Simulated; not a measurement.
# Ag10Cl4, r2SCAN: a self-consistent calculation at fixed positions

Program: an electronic-structure code (development build), plane waves with its own PAW datasets. The cell is a known structure type with other elements put in, then strained and with its atoms displaced. It was generated, and needn't be a real material.

## Input

Lengths are in Å, energies in eV and positions fractional. Keys for the starting density, mixing and convergence are left out.

```yaml
crystal:
  lattice:
    - [0.001841, 5.62366, -0.000452]
    - [7.148138, -2.809488, 0.006303]
    - [0.83333, 0.000772, -6.198906]
  atoms:
    - { symbol: Ag, position: [0.255, 0.221647, 0.546542] }
    - { symbol: Ag, position: [0.005087, 0.780625, 0.922492] }
    - { symbol: Ag, position: [0.808377, 0.813923, 0.409883] }
    - { symbol: Ag, position: [0.982676, 0.19222, 0.08245] }
    - { symbol: Ag, position: [0.842905, 0.45776, 0.706127] }
    - { symbol: Ag, position: [0.408436, 0.5737, 0.757864] }
    - { symbol: Ag, position: [0.186162, 0.565959, 0.297331] }
    - { symbol: Ag, position: [0.600236, 0.441006, 0.23828] }
    - { symbol: Ag, position: [0.525352, 0.955145, 0.764341] }
    - { symbol: Ag, position: [0.437942, 0.973976, 0.236402] }
    - { symbol: Cl, position: [0.432516, 0.197808, 0.936414] }
    - { symbol: Cl, position: [0.190469, 0.774781, 0.577857] }
    - { symbol: Cl, position: [0.591649, 0.776076, 0.059929] }
    - { symbol: Cl, position: [0.84426, 0.217753, 0.350412] }
kpoints:
  mp_grid: { grid: [4, 3, 3], shift: [0.0, 0.5, 0.0] }
magnetization:
  spin_polarized: false
scf:
  occupations: { method: gaussian, width: 0.056 }
  lower_state_search: "off"
hamiltonian:
  pseudopotentials: { kind: paw }
  xc: r2scan
basis:
  ecutwfc: 500
```

## Result

- Free energy: -80365.8376 eV per cell, -5740.4170 eV per atom (its zero depends on the PAW datasets)
- Energy extrapolated to zero smearing: -80365.8346 eV per cell
- Valence electrons: 218
- k-points at the start of the run: 19
- Spin: not polarised

Electrons near each atom are the smooth valence density's integral over a sphere (radii in Å: Ag 1.40, Cl 1.28). The spheres may overlap, only waves up to 11 Å⁻¹ are summed, and the values aren't ionic charges.

| Atom | Electrons |
|---|---|
| Ag 1 | 18.02 |
| Ag 2 | 18.12 |
| Ag 3 | 18.06 |
| Ag 4 | 18.59 |
| Ag 5 | 18.02 |
| Ag 6 | 18.09 |
| Ag 7 | 18.08 |
| Ag 8 | 18.06 |
| Ag 9 | 18.33 |
| Ag 10 | 18.26 |
| Cl 11 | 6.38 |
| Cl 12 | 6.58 |
| Cl 13 | 6.57 |
| Cl 14 | 6.92 |

Long-wave Fourier components of the smooth valence density, as its integral over the cell times exp(-iG·r), in electrons:

| h k l | d, Å | Re | Im |
|---|---|---|---|
| 0 1 0 | 7.086 | -6.29 | 11.6 |
| 0 0 1 | 6.200 | -3.24 | -6.44 |
| 1 0 0 | 5.228 | -9.45 | -3.95 |
| 1 -1 0 | 5.226 | -4.50 | 1.55 |
| 0 1 1 | 5.006 | 0.47 | -2.73 |
| 0 1 -1 | 4.387 | 19.0 | 6.68 |
| 1 0 1 | 4.097 | 6.93 | 2.33 |
| 1 -1 -1 | 4.095 | -15.7 | 5.64 |
| 1 0 -1 | 3.904 | 0.26 | 10.0 |
| 1 -1 1 | 3.903 | -2.50 | -2.58 |
| 1 1 0 | 3.618 | -14.9 | -2.21 |
| 1 -2 0 | 3.616 | -14.1 | 12.3 |
| 0 2 0 | 3.543 | 3.91 | 6.61 |
| 1 1 1 | 3.273 | 23.5 | -13.3 |

This state isn't known to be the ground state.
